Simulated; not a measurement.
# Au, a composed functional: a self-consistent calculation at fixed positions

Program: an electronic-structure code (development build), plane waves with its own PAW datasets. The cell is a known structure type with other elements put in, at an estimated volume. It was generated, and needn't be a real material.

## Input

Lengths are in Å, energies in eV and positions fractional. Keys for the starting density, mixing and convergence are left out.

```yaml
crystal:
  lattice:
    - [0.0, 2.003704, 2.003704]
    - [2.003704, 0.0, 2.003704]
    - [2.003704, 2.003704, 0.0]
  atoms:
    - { symbol: Au, position: [0.0, 0.0, 0.0] }
kpoints:
  mp_grid: { grid: [5, 5, 5], shift: [0, 0, 0] }
magnetization:
  spin_polarized: false
scf:
  occupations: { method: cold, width: 0.1733 }
hamiltonian:
  pseudopotentials: { kind: paw }
  xc:
    exchange: pbe
    correlation: pbe
    exx: { coeff: 0.142, omega: 0.135 }
basis:
  ecutwfc: 420
```

## Result

The hybrid ran on the mesh above. Its free energy and density were then corrected to a 8×8×8 mesh, by adding the change that a PBE run showed between the two meshes.

- Free energy: -13150.8793 eV per cell, -13150.8793 eV per atom (its zero depends on the PAW datasets)
- Valence electrons: 19
- k-points at the start of the run: 10
- Spin: not polarised

Electrons near each atom are the smooth valence density's integral over a sphere (radii in Å: Au 1.40). The spheres may overlap, only waves up to 11 Å⁻¹ are summed, and the values aren't ionic charges.

| Atom | Electrons |
|---|---|
| Au 1 | 17.98 |

Long-wave Fourier components of the smooth valence density, as its integral over the cell times exp(-iG·r), in electrons:

| h k l | d, Å | Re | Im |
|---|---|---|---|
| 0 0 1 | 2.314 | 8.80 | 0.00 |
| 0 1 0 | 2.314 | 8.80 | 0.00 |
| 1 0 0 | 2.314 | 8.80 | 0.00 |
| 1 1 1 | 2.314 | 8.80 | 0.00 |
| 0 1 1 | 2.004 | 7.10 | 0.00 |
| 1 0 1 | 2.004 | 7.10 | 0.00 |
| 1 1 0 | 2.004 | 7.10 | 0.00 |
| 0 1 -1 | 1.417 | 3.20 | 0.00 |
| 1 0 -1 | 1.417 | 3.20 | 0.00 |
| 1 1 2 | 1.417 | 3.20 | 0.00 |
| 1 2 1 | 1.417 | 3.20 | 0.00 |
| 1 -1 0 | 1.417 | 3.20 | 0.00 |
| 2 1 1 | 1.417 | 3.20 | 0.00 |
| 1 1 -1 | 1.208 | 1.75 | 0.00 |

This state isn't known to be the ground state.
